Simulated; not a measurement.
# Pb6Ce2, r2SCAN: a self-consistent calculation at fixed positions

Program: an electronic-structure code (development build), plane waves with its own PAW datasets. The cell is strained, with displaced atoms. It was generated, and needn't be a real material.

## Input

Lengths are in Å, energies in eV and positions fractional. Keys for the starting density, mixing and convergence are left out.

```yaml
crystal:
  lattice:
    - [4.859256, -0.062223, -4.934529]
    - [-0.073613, 4.934451, -0.01139]
    - [4.617419, -0.085003, 4.692691]
  atoms:
    - { symbol: Pb, position: [0.243754, 0.453943, 0.726026] }
    - { symbol: Pb, position: [0.78231, 0.535778, 0.254923] }
    - { symbol: Pb, position: [0.968819, 0.06291, 0.526545] }
    - { symbol: Pb, position: [0.550327, 0.951452, 0.989338] }
    - { symbol: Pb, position: [0.261081, 0.43508, 0.322879] }
    - { symbol: Pb, position: [0.760135, 0.478818, 0.779597] }
    - { symbol: Ce, position: [0.004288, 0.005272, 0.033422] }
    - { symbol: Ce, position: [0.541584, 0.077223, 0.492218] }
kpoints:
  mp_grid: { grid: [3, 4, 3], shift: [0.5, 0.5, 0.0] }
magnetization:
  spin_polarized: false
scf:
  occupations: { method: fermi_dirac }
  lower_state_search: standard
hamiltonian:
  pseudopotentials: { kind: paw }
  xc: r2scan
basis:
  ecutwfc: 500
```

## Result

- Free energy: -84705.1496 eV per cell, -10588.1437 eV per atom (its zero depends on the PAW datasets)
- Energy extrapolated to zero smearing: -84704.9621 eV per cell
- Valence electrons: 108
- k-points at the start of the run: 18
- Spin: not polarised

Electrons near each atom are the smooth valence density's integral over a sphere (radii in Å: Pb 1.40, Ce 1.40). The spheres may overlap, only waves up to 11 Å⁻¹ are summed, and the values aren't ionic charges.

| Atom | Electrons |
|---|---|
| Pb 1 | 12.20 |
| Pb 2 | 12.16 |
| Pb 3 | 12.25 |
| Pb 4 | 12.12 |
| Pb 5 | 12.26 |
| Pb 6 | 12.18 |
| Ce 7 | 9.33 |
| Ce 8 | 9.45 |

Long-wave Fourier components of the smooth valence density, as its integral over the cell times exp(-iG·r), in electrons:

| h k l | d, Å | Re | Im |
|---|---|---|---|
| 1 0 0 | 6.924 | 3.54 | 8.21 |
| 0 0 1 | 6.581 | -5.33 | 1.22 |
| 0 1 0 | 4.933 | -6.04 | -11.4 |
| 1 0 -1 | 4.809 | -5.23 | 7.56 |
| 1 0 1 | 4.732 | -4.33 | 6.28 |
| 1 -1 0 | 4.052 | 5.49 | 8.32 |
| 0 1 -1 | 3.996 | 1.94 | 12.1 |
| 1 1 0 | 3.983 | -7.95 | 2.41 |
| 0 1 1 | 3.900 | 7.57 | 10.3 |
| 1 -1 1 | 3.468 | -8.38 | -7.71 |
| 2 0 0 | 3.462 | -8.23 | 0.16 |
| 1 1 -1 | 3.453 | -5.80 | -12.4 |
| 1 -1 -1 | 3.433 | -2.70 | -0.75 |
| 1 1 1 | 3.364 | -5.33 | -4.53 |

This state isn't known to be the ground state.
